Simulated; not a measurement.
# Ni2Li4Cl4, PBE: a self-consistent calculation at fixed positions

Program: an electronic-structure code (development build), plane waves with its own PAW datasets. The cell is a known structure type with other elements put in, at an estimated volume. It was generated, and needn't be a real material.

## Input

Lengths are in Å, energies in eV and positions fractional. Keys for the starting density, mixing and convergence are left out.

```yaml
crystal:
  lattice:
    - [2.22462807, 4.95504392, -5.3645462]
    - [4.44925712, 0.0, 0.0]
    - [-2.22462807, 1.65168131, 5.3645462]
  atoms:
    - { symbol: Ni, position: [0.0, 0.5, 0.0], spin: 2.0 }
    - { symbol: Ni, position: [0.5, 0.5, 0.5], spin: 2.0 }
    - { symbol: Li, position: [0.3535, 0.793, 0.9395] }
    - { symbol: Li, position: [0.8535, 0.793, 0.4395] }
    - { symbol: Li, position: [0.1465, 0.207, 0.5605] }
    - { symbol: Li, position: [0.6465, 0.207, 0.0605] }
    - { symbol: Cl, position: [0.322, 0.356, 0.034] }
    - { symbol: Cl, position: [0.822, 0.356, 0.534] }
    - { symbol: Cl, position: [0.178, 0.644, 0.466] }
    - { symbol: Cl, position: [0.678, 0.644, 0.966] }
kpoints:
  mp_grid: { grid: [3, 5, 4], shift: [0.5, 0.5, 0.5] }
magnetization:
  spin_polarized: true
scf:
  occupations: { method: methfessel_paxton, width: 0.018 }
hamiltonian:
  pseudopotentials: { kind: paw }
  xc: pbe
basis:
  ecutwfc: 420
```

## Result

- Free energy: -16822.0951 eV per cell, -1682.2095 eV per atom (its zero depends on the PAW datasets)
- Energy extrapolated to zero smearing: -16822.0951 eV per cell
- Valence electrons: 76
- k-points at the start of the run: 30
- Spin: collinear, with every site's spin moment under 0.01 μB

Electrons near each atom are the smooth valence density's integral over a sphere (radii in Å: Ni 1.38, Li 1.40, Cl 1.28). The spheres may overlap, only waves up to 11 Å⁻¹ are summed, and the values aren't ionic charges.

| Atom | Electrons |
|---|---|
| Ni 1 | 17.84 |
| Ni 2 | 17.84 |
| Li 3 | 3.11 |
| Li 4 | 3.11 |
| Li 5 | 3.11 |
| Li 6 | 3.11 |
| Cl 7 | 6.44 |
| Cl 8 | 6.44 |
| Cl 9 | 6.44 |
| Cl 10 | 6.44 |

Long-wave Fourier components of the smooth valence density, as its integral over the cell times exp(-iG·r), in electrons:

| h k l | d, Å | Re | Im |
|---|---|---|---|
| 1 0 -1 | 5.364 | 19.2 | 0.00 |
| 0 1 0 | 4.110 | -40.4 | 0.00 |
| 1 1 -1 | 4.110 | -40.4 | 0.00 |
| 1 0 1 | 3.157 | 16.9 | 0.00 |
| 2 0 0 | 3.157 | 16.9 | 0.00 |
| 1 -1 -1 | 2.788 | -19.9 | 0.00 |
| 2 1 -2 | 2.788 | -19.9 | 0.00 |
| 2 0 -2 | 2.682 | 19.1 | 0.00 |
| 1 -1 1 | 2.652 | -21.1 | 0.00 |
| 2 1 0 | 2.652 | -21.1 | 0.00 |
| 0 0 2 | 2.427 | 38.1 | 0.00 |
| 3 0 -1 | 2.427 | 38.1 | 0.00 |
| 0 1 -2 | 2.378 | -20.7 | 0.00 |
| 1 1 1 | 2.378 | -20.7 | 0.00 |

This state isn't known to be the ground state.
